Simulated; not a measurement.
# Hg8I4O4, r2SCAN: a self-consistent calculation at fixed positions

Program: an electronic-structure code (development build), plane waves with its own PAW datasets. The cell is a known structure type with other elements put in, at an estimated volume, with no exact symmetry. It was generated, and needn't be a real material.

## Input

Lengths are in Å, energies in eV and positions fractional. Keys for the starting density, mixing and convergence are left out.

```yaml
crystal:
  lattice:
    - [0.02031216, 6.91629672, 0.03416507]
    - [8.89005551, -3.43253915, -0.1096555]
    - [1.43273311, -0.02819966, -6.63981194]
  atoms:
    - { symbol: Hg, position: [0.768363, 0.817538, 0.788374] }
    - { symbol: Hg, position: [0.871094, 0.158691, 0.747311] }
    - { symbol: Hg, position: [0.245068, 0.159413, 0.218201] }
    - { symbol: Hg, position: [0.085394, 0.889737, 0.261328] }
    - { symbol: Hg, position: [0.313437, 0.488376, 0.784526] }
    - { symbol: Hg, position: [0.833124, 0.480754, 0.749163] }
    - { symbol: Hg, position: [0.625416, 0.508902, 0.165607] }
    - { symbol: Hg, position: [0.102848, 0.466848, 0.305376] }
    - { symbol: I, position: [0.503166, 0.244934, 0.634196] }
    - { symbol: I, position: [0.213065, 0.781855, 0.880143] }
    - { symbol: I, position: [0.56395, 0.768901, 0.353245] }
    - { symbol: I, position: [0.788945, 0.232964, 0.187897] }
    - { symbol: O, position: [0.678156, 0.595446, 0.824209] }
    - { symbol: O, position: [0.071461, 0.408894, 0.670961] }
    - { symbol: O, position: [0.323564, 0.378876, 0.159472] }
    - { symbol: O, position: [0.914511, 0.598876, 0.389056] }
kpoints:
  mp_grid: { grid: [3, 2, 3], shift: [0.0, 0.0, 0.0] }
magnetization:
  spin_polarized: false
scf:
  occupations: { method: fermi_dirac }
  lower_state_search: "off"
hamiltonian:
  pseudopotentials: { kind: paw }
  xc: r2scan
basis:
  ecutwfc: 500
```

## Result

- Free energy: -142999.3455 eV per cell, -8937.4591 eV per atom (its zero depends on the PAW datasets)
- Energy extrapolated to zero smearing: -142999.3417 eV per cell
- Valence electrons: 252
- k-points at the start of the run: 10
- Spin: not polarised

Electrons near each atom are the smooth valence density's integral over a sphere (radii in Å: Hg 1.40, I 1.40, O 0.95). The spheres may overlap, only waves up to 11 Å⁻¹ are summed, and the values aren't ionic charges.

| Atom | Electrons |
|---|---|
| Hg 1 | 18.65 |
| Hg 2 | 18.49 |
| Hg 3 | 18.94 |
| Hg 4 | 18.60 |
| Hg 5 | 18.86 |
| Hg 6 | 18.85 |
| Hg 7 | 18.59 |
| Hg 8 | 18.49 |
| I 9 | 15.12 |
| I 10 | 15.07 |
| I 11 | 15.06 |
| I 12 | 15.12 |
| O 13 | 5.78 |
| O 14 | 5.80 |
| O 15 | 5.74 |
| O 16 | 5.46 |

Long-wave Fourier components of the smooth valence density, as the integral over the cell of the density times exp(-iG·r), in electrons:

| h k l | d, Å | Re | Im |
|---|---|---|---|
| 0 1 0 | 8.680 | -43.1 | -9.61 |
| 0 0 1 | 6.624 | 9.00 | 0.19 |
| 1 0 0 | 6.442 | 17.1 | 11.2 |
| 1 -1 0 | 6.408 | 13.7 | -3.02 |
| 0 1 1 | 5.937 | -6.50 | -5.77 |
| 1 -1 -1 | 4.830 | 27.5 | 6.30 |
| 1 0 1 | 4.796 | -30.2 | -4.27 |
| 0 1 -1 | 4.781 | 3.81 | 16.3 |
| 1 0 -1 | 4.459 | 28.7 | -0.92 |
| 1 1 0 | 4.455 | 6.28 | -6.05 |
| 1 -2 0 | 4.421 | 3.74 | -22.9 |
| 1 -1 1 | 4.410 | -7.86 | -17.5 |
| 0 2 0 | 4.340 | -3.79 | 13.9 |
| 0 2 1 | 4.066 | 4.72 | -3.06 |

This state isn't known to be the ground state.
